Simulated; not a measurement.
# B4Ir4, a composed functional: a self-consistent calculation at fixed positions

Program: an electronic-structure code (development build), plane waves with its own PAW datasets. The system is an isolated atom, molecule or cluster in a periodic box.

## Input

Lengths are in Å, energies in eV and positions fractional. Keys for the starting density, mixing and convergence are left out.

```yaml
crystal:
  lattice:
    - [16.721362, 0.0, 0.0]
    - [0.0, 16.721362, 0.0]
    - [0.0, 0.0, 16.721362]
  atoms:
    - { symbol: B, position: [0.574828908, 0.460011808, 0.412231741] }
    - { symbol: Ir, position: [0.493504001, 0.363054139, 0.412231741], spin: 1 }
    - { symbol: Ir, position: [0.337350187, 0.5, 0.5], spin: 1 }
    - { symbol: B, position: [0.418675093, 0.40304233, 0.5] }
    - { symbol: B, position: [0.418675093, 0.59695767, 0.5] }
    - { symbol: B, position: [0.574828908, 0.539988192, 0.587768259] }
    - { symbol: Ir, position: [0.5, 0.5, 0.5], spin: 1 }
    - { symbol: Ir, position: [0.493504001, 0.636945861, 0.587768259], spin: 1 }
kpoints:
  mp_grid: { grid: [1, 1, 1], shift: [0.0, 0.0, 0.0] }
magnetization:
  spin_polarized: true
scf:
  occupations: { method: gaussian, width: 0.0173 }
hamiltonian:
  pseudopotentials: { kind: paw }
  xc: { exchange: r2scan, correlation: pbesol }
basis:
  ecutwfc: 500
```

## Result

- Free energy: -48458.1455 eV per cell, -6057.2682 eV per atom (its zero depends on the PAW datasets)
- Energy extrapolated to zero smearing: -48458.1455 eV per cell
- Valence electrons: 80
- k-points at the start of the run: 1
- Spin: collinear
- Total spin moment of the cell: about 0.0 μB

Electrons near each atom are the smooth valence density's integral over a sphere (radii in Å: B 1.15, Ir 1.40). The spheres may overlap, only waves up to 11 Å⁻¹ are summed, and the values aren't ionic charges. The spin moments are the program's own, from other spheres that don't overlap.

| Atom | Electrons | Spin moment, μB |
|---|---|---|
| B 1 | 2.56 | -0.14 |
| Ir 2 | 15.92 | 0.03 |
| Ir 3 | 15.87 | 0.30 |
| B 4 | 2.85 | 0.00 |
| B 5 | 2.85 | 0.00 |
| B 6 | 2.56 | -0.14 |
| Ir 7 | 16.34 | -0.07 |
| Ir 8 | 15.92 | 0.03 |

Long-wave Fourier components of the smooth valence density, as its integral over the cell times exp(-iG·r), in electrons:

| h k l | d, Å | Re | Im |
|---|---|---|---|
| 0 0 1 | 16.721 | -72.6 | 0.00 |
| 0 1 0 | 16.721 | -65.7 | 0.00 |
| 1 0 0 | 16.721 | -69.1 | -15.7 |
| 0 1 1 | 11.824 | 46.8 | 0.00 |
| 0 1 -1 | 11.824 | 73.8 | 0.00 |
| 1 0 1 | 11.824 | 62.1 | 15.6 |
| 1 0 -1 | 11.824 | 62.1 | 15.6 |
| 1 1 0 | 11.824 | 55.4 | 14.5 |
| 1 -1 0 | 11.824 | 55.4 | 14.5 |
| 1 1 1 | 9.654 | -37.2 | -14.3 |
| 1 1 -1 | 9.654 | -63.6 | -14.7 |
| 1 -1 1 | 9.654 | -63.6 | -14.7 |
| 1 -1 -1 | 9.654 | -37.2 | -14.3 |
| 0 0 2 | 8.361 | 53.6 | 0.00 |

This state isn't known to be the ground state.
